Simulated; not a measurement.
# Pt, B3LYP: a self-consistent calculation at fixed positions

Program: an electronic-structure code (development build), plane waves with its own PAW datasets. The system is an isolated atom, molecule or cluster in a periodic box.

## Input

Lengths are in Å, energies in eV and positions fractional. Keys for the starting density, mixing and convergence are left out.

```yaml
crystal:
  lattice:
    - [9.771605, 0.0, 0.0]
    - [0.0, 9.316629, 0.0]
    - [0.0, 0.0, 9.759229]
  atoms:
    - { symbol: Pt, position: [0.5, 0.5, 0.5], spin: 2.0 }
kpoints:
  mp_grid: { grid: [1, 1, 1], shift: [0, 0, 0] }
magnetization:
  spin_polarized: true
scf:
  occupations: { method: gaussian, width: 0.1955 }
hamiltonian:
  pseudopotentials: { kind: paw }
  xc: b3lyp
basis:
  ecutwfc: 420
```

## Result

- Free energy: -12532.4456 eV per cell, -12532.4456 eV per atom (its zero depends on the PAW datasets)
- Energy extrapolated to zero smearing: -12532.4456 eV per cell
- Valence electrons: 18
- k-points at the start of the run: 1
- Spin: collinear
- Total spin moment of the cell: about 2.0 μB

Electrons near each atom are the smooth valence density's integral over a sphere (radii in Å: Pt 1.40). The spheres may overlap, only waves up to 11 Å⁻¹ are summed, and the values aren't ionic charges. The spin moments are the program's own, from other spheres that don't overlap.

| Atom | Electrons | Spin moment, μB |
|---|---|---|
| Pt 1 | 16.46 | 2.00 |

Long-wave Fourier components of the smooth valence density, as its integral over the cell times exp(-iG·r), in electrons:

| h k l | d, Å | Re | Im |
|---|---|---|---|
| 1 0 0 | 9.772 | -17.0 | 0.00 |
| 0 0 1 | 9.759 | -17.0 | 0.00 |
| 0 1 0 | 9.317 | -17.0 | 0.00 |
| 1 0 1 | 6.905 | 16.2 | 0.00 |
| 1 0 -1 | 6.905 | 16.2 | 0.00 |
| 1 1 0 | 6.743 | 16.1 | 0.00 |
| 1 -1 0 | 6.743 | 16.1 | 0.00 |
| 0 1 1 | 6.739 | 16.1 | 0.00 |
| 0 1 -1 | 6.739 | 16.1 | 0.00 |
| 1 1 1 | 5.548 | -15.3 | 0.00 |
| 1 1 -1 | 5.548 | -15.3 | 0.00 |
| 1 -1 1 | 5.548 | -15.3 | 0.00 |
| 1 -1 -1 | 5.548 | -15.3 | 0.00 |
| 2 0 0 | 4.886 | 14.7 | 0.00 |

This state isn't known to be the ground state.
